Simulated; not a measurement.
# CONBH4, PBEsol: a self-consistent calculation at fixed positions

Program: an electronic-structure code (development build), plane waves with its own PAW datasets. The system is an isolated atom, molecule or cluster in a periodic box.

## Input

Lengths are in Å, energies in eV and positions fractional. Keys for the starting density, mixing and convergence are left out.

```yaml
crystal:
  lattice:
    - [12.165118, 0.0, 0.0]
    - [0.0, 13.069131, 0.0]
    - [0.0, 0.0, 11.058259]
  atoms:
    - { symbol: C, position: [0.456776072, 0.506960475, 0.553517336] }
    - { symbol: O, position: [0.496485505, 0.609494237, 0.587822985] }
    - { symbol: "N", position: [0.570294118, 0.641390955, 0.495223958] }
    - { symbol: B, position: [0.513728755, 0.419303962, 0.561649442] }
    - { symbol: H, position: [0.374674566, 0.514102855, 0.509996309] }
    - { symbol: H, position: [0.625325434, 0.603329088, 0.482697418] }
    - { symbol: H, position: [0.513343258, 0.651242294, 0.412177015] }
    - { symbol: H, position: [0.556164657, 0.348757706, 0.580587644] }
kpoints:
  mp_grid: { grid: [1, 1, 1], shift: [0.0, 0.0, 0.0] }
magnetization:
  spin_polarized: false
scf:
  occupations: { method: fermi_dirac }
  lower_state_search: "off"
hamiltonian:
  pseudopotentials: { kind: paw }
  xc: pbesol
basis:
  ecutwfc: 420
```

## Result

- Free energy: -1394.3736 eV per cell, -174.2967 eV per atom (its zero depends on the PAW datasets)
- Energy extrapolated to zero smearing: -1394.3735 eV per cell
- Valence electrons: 22
- k-points at the start of the run: 1
- Spin: not polarised

Electrons near each atom are the smooth valence density's integral over a sphere (radii in Å: C 1.06, O 0.95, N 1.02, B 1.15, H 0.66). The spheres may overlap, only waves up to 11 Å⁻¹ are summed, and the values aren't ionic charges.

| Atom | Electrons |
|---|---|
| C 1 | 4.53 |
| O 2 | 5.81 |
| N 3 | 5.50 |
| B 4 | 3.49 |
| H 5 | 0.82 |
| H 6 | 1.35 |
| H 7 | 0.75 |
| H 8 | 0.86 |

Long-wave Fourier components of the smooth valence density, as its integral over the cell times exp(-iG·r), in electrons:

| h k l | d, Å | Re | Im |
|---|---|---|---|
| 0 1 0 | 13.069 | -16.8 | 7.11 |
| 1 0 0 | 12.165 | -20.1 | 1.57 |
| 0 0 1 | 11.058 | -19.6 | 5.33 |
| 1 1 0 | 8.905 | 13.9 | -6.88 |
| 1 -1 0 | 8.905 | 16.9 | 6.04 |
| 0 1 1 | 8.442 | 14.3 | -10.9 |
| 0 1 -1 | 8.442 | 15.7 | -2.06 |
| 1 0 1 | 8.183 | 18.3 | -6.66 |
| 1 0 -1 | 8.183 | 17.4 | 3.56 |
| 1 1 1 | 6.936 | -11.8 | 10.8 |
| 1 1 -1 | 6.936 | -12.5 | 1.77 |
| 1 -1 1 | 6.936 | -16.3 | -1.48 |
| 1 -1 -1 | 6.936 | -14.0 | -9.27 |
| 0 2 0 | 6.535 | 5.45 | -9.10 |

This state isn't known to be the ground state.
